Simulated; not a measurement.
# TiS4Cu2Ge, LDA +U: a self-consistent calculation at fixed positions

Program: an electronic-structure code (development build), plane waves with its own PAW datasets. The cell is a known structure type with other elements put in, at an estimated volume. It was generated, and needn't be a real material.

## Input

Lengths are in Å, energies in eV and positions fractional. Keys for the starting density, mixing and convergence are left out.

```yaml
crystal:
  lattice:
    - [0.0, 5.274252, 0.0]
    - [5.274252, 0.0, 0.0]
    - [2.637126, 2.637126, -5.214246]
  atoms:
    - { symbol: Ti, position: [0.0, 0.0, 0.0], spin: 1.0 }
    - { symbol: S, position: [0.387, 0.387, 0.736] }
    - { symbol: S, position: [0.613, 0.123, 0.264] }
    - { symbol: S, position: [0.877, 0.877, 0.736] }
    - { symbol: S, position: [0.123, 0.613, 0.264] }
    - { symbol: Cu, position: [0.75, 0.25, 0.5], spin: 1.0 }
    - { symbol: Cu, position: [0.25, 0.75, 0.5], spin: 1.0 }
    - { symbol: Ge, position: [0.5, 0.5, 0.0] }
kpoints:
  mp_grid: { grid: [4, 4, 4], shift: [0.0, 0.0, 0.0] }
magnetization:
  spin_polarized: true
  magnetic_field: 6.81
scf:
  occupations: { method: tetrahedron }
hamiltonian:
  pseudopotentials: { kind: paw }
  xc: lda
  hubbard:
    projectors: all-electron-ortho-atomic
    sites:
      - { species: Cu, l: d, u_eff: 6.51 }
      - { species: Ti, l: d, u_eff: 1.27 }
basis:
  ecutwfc: 420
```

## Result

- Free energy: -23257.4001 eV per cell, -2907.1750 eV per atom (its zero depends on the PAW datasets)
- Valence electrons: 88
- k-points at the start of the run: 13
- Spin: collinear
- Total spin moment of the cell: about 1.2 μB

Electrons near each atom are the smooth valence density's integral over a sphere (radii in Å: Ti 1.40, S 1.32, Cu 1.40, Ge 1.40). The spheres may overlap, only waves up to 11 Å⁻¹ are summed, and the values aren't ionic charges. The spin moments are the program's own, from other spheres that don't overlap.

| Atom | Electrons | Spin moment, μB |
|---|---|---|
| Ti 1 | 11.20 | 0.80 |
| S 2 | 5.54 | -0.01 |
| S 3 | 5.54 | -0.01 |
| S 4 | 5.54 | -0.01 |
| S 5 | 5.54 | -0.01 |
| Cu 6 | 19.10 | 0.00 |
| Cu 7 | 19.10 | 0.00 |
| Ge 8 | 13.29 | 0.03 |

Long-wave Fourier components of the smooth valence density, as its integral over the cell times exp(-iG·r), in electrons:

| h k l | d, Å | Re | Im |
|---|---|---|---|
| 0 0 1 | 5.214 | -14.2 | 0.00 |
| 0 1 0 | 4.707 | -2.52 | 0.00 |
| 0 1 1 | 4.707 | -2.52 | 0.00 |
| 1 0 0 | 4.707 | -2.52 | 0.00 |
| 1 0 1 | 4.707 | -2.52 | 0.00 |
| 1 1 1 | 3.729 | -12.6 | 0.00 |
| 1 -1 0 | 3.729 | -12.6 | 0.00 |
| 1 1 0 | 3.033 | 46.3 | 10.7 |
| 1 1 2 | 3.033 | 46.3 | -10.7 |
| 1 -1 1 | 3.033 | 46.3 | 10.7 |
| 1 -1 -1 | 3.033 | 46.3 | -10.7 |
| 0 1 2 | 2.902 | -2.08 | 0.00 |
| 0 1 -1 | 2.902 | -2.08 | 0.00 |
| 1 0 2 | 2.902 | -2.08 | 0.00 |

This state isn't known to be the ground state.
